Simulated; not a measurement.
# K2Cl2, PBE: a self-consistent calculation at fixed positions

Program: an electronic-structure code (development build), plane waves with its own PAW datasets. The cell is strained, with displaced atoms. It was generated, and needn't be a real material.

## Input

Lengths are in Å, energies in eV and positions fractional. Keys for the starting density, mixing and convergence are left out.

```yaml
crystal:
  lattice:
    - [-6.21503, 3.121059, 3.130399]
    - [3.091728, -0.002727, 3.101551]
    - [3.09598, 3.104969, -0.006979]
  atoms:
    - { symbol: K, position: [0.000211, 0.993301, 0.026359] }
    - { symbol: K, position: [0.517334, 0.50443, 0.499318] }
    - { symbol: Cl, position: [0.251015, 0.80105, 0.754666] }
    - { symbol: Cl, position: [0.749844, 0.278211, 0.254426] }
kpoints:
  mp_grid: { grid: [3, 5, 5], shift: [0.5, 0.5, 0.0] }
magnetization:
  spin_polarized: false
scf:
  occupations: { method: fermi_dirac }
  lower_state_search: "off"
hamiltonian:
  pseudopotentials: { kind: paw }
  xc: pbe
basis:
  ecutwfc: 420
```

## Result

- Free energy: -5242.3286 eV per cell, -1310.5822 eV per atom (its zero depends on the PAW datasets)
- Energy extrapolated to zero smearing: -5242.3286 eV per cell
- Valence electrons: 32
- k-points at the start of the run: 38
- Spin: not polarised

Electrons near each atom are the smooth valence density's integral over a sphere (radii in Å: K 1.40, Cl 1.28). The spheres may overlap, only waves up to 11 Å⁻¹ are summed, and the values aren't ionic charges.

| Atom | Electrons |
|---|---|
| K 1 | 7.85 |
| K 2 | 7.85 |
| Cl 3 | 6.24 |
| Cl 4 | 6.25 |

Long-wave Fourier components of the smooth valence density, as its integral over the cell times exp(-iG·r), in electrons:

| h k l | d, Å | Re | Im |
|---|---|---|---|
| 1 0 0 | 7.199 | 0.00 | 0.82 |
| 0 0 1 | 3.747 | -0.08 | -1.02 |
| 0 1 0 | 3.744 | 0.65 | 0.25 |
| 1 -1 -1 | 3.733 | -0.64 | 1.06 |
| 2 0 0 | 3.600 | 2.62 | -1.23 |
| 1 0 -1 | 3.589 | 2.65 | 0.07 |
| 1 -1 0 | 3.583 | 3.03 | -2.89 |
| 0 1 1 | 3.579 | 3.08 | 1.58 |
| 1 1 0 | 3.111 | 17.7 | -2.38 |
| 1 0 1 | 3.110 | 17.9 | -1.64 |
| 2 -1 -1 | 3.101 | 17.5 | 1.65 |
| 2 0 -1 | 2.856 | 0.10 | 1.86 |
| 1 1 1 | 2.851 | 0.48 | -0.10 |
| 2 -1 0 | 2.851 | -0.33 | 0.59 |

This state isn't known to be the ground state.
